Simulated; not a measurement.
# Ga2Se4Cd, r2SCAN: a self-consistent calculation at fixed positions

Program: an electronic-structure code (development build), plane waves with its own PAW datasets. The cell is disordered. It was generated, and needn't be a real material.

## Input

Lengths are in Å, energies in eV and positions fractional. Keys for the starting density, mixing and convergence are left out.

```yaml
crystal:
  lattice:
    - [5.109843, 1.61029, 0.394551]
    - [-0.541989, 5.620257, -0.518141]
    - [-0.167756, 0.252639, 5.282744]
  atoms:
    - { symbol: Ga, position: [0.310455, 0.182785, 0.710906] }
    - { symbol: Se, position: [0.992555, 0.880812, 0.537537] }
    - { symbol: Se, position: [0.22246, 0.760049, 0.020193] }
    - { symbol: Se, position: [0.728513, 0.527831, 0.877222] }
    - { symbol: Se, position: [0.565964, 0.447714, 0.392345] }
    - { symbol: Ga, position: [0.643773, 0.007157, 0.079583] }
    - { symbol: Cd, position: [0.102467, 0.295983, 0.22707] }
kpoints:
  mp_grid: { grid: [4, 3, 4], shift: [0.5, 0.5, 0.0] }
magnetization:
  spin_polarized: false
scf:
  occupations: { method: fermi_dirac }
  lower_state_search: "off"
hamiltonian:
  pseudopotentials: { kind: paw }
  xc: r2scan
basis:
  ecutwfc: 500
```

## Result

- Free energy: -37759.4510 eV per cell, -5394.2073 eV per atom (its zero depends on the PAW datasets)
- Energy extrapolated to zero smearing: -37759.3861 eV per cell
- Valence electrons: 110
- k-points at the start of the run: 24
- Spin: not polarised

Electrons near each atom are the smooth valence density's integral over a sphere (radii in Å: Ga 1.40, Se 1.40, Cd 1.40). The spheres may overlap, only waves up to 11 Å⁻¹ are summed, and the values aren't ionic charges.

| Atom | Electrons |
|---|---|
| Ga 1 | 11.73 |
| Se 2 | 14.79 |
| Se 3 | 14.80 |
| Se 4 | 14.81 |
| Se 5 | 14.87 |
| Ga 6 | 11.70 |
| Cd 7 | 18.61 |

Long-wave Fourier components of the smooth valence density, as the integral over the cell of the density times exp(-iG·r), in electrons:

| h k l | d, Å | Re | Im |
|---|---|---|---|
| 0 1 0 | 5.548 | -4.89 | -6.11 |
| 0 0 1 | 5.275 | 8.99 | -9.03 |
| 1 0 0 | 5.252 | 4.34 | -5.59 |
| 1 1 0 | 4.270 | 4.83 | -4.78 |
| 0 1 -1 | 3.929 | 9.93 | 4.05 |
| 1 0 1 | 3.853 | -8.51 | -4.06 |
| 0 1 1 | 3.725 | -10.5 | 12.6 |
| 1 0 -1 | 3.603 | -1.79 | 4.26 |
| 1 -1 0 | 3.479 | 15.3 | -15.6 |
| 1 1 1 | 3.341 | -8.85 | -11.0 |
| 1 1 -1 | 3.297 | -11.4 | -6.27 |
| 1 -1 1 | 3.014 | -2.49 | 16.8 |
| 1 -1 -1 | 2.805 | -52.1 | 6.69 |
| 0 2 0 | 2.774 | 0.42 | 13.9 |

This state isn't known to be the ground state.
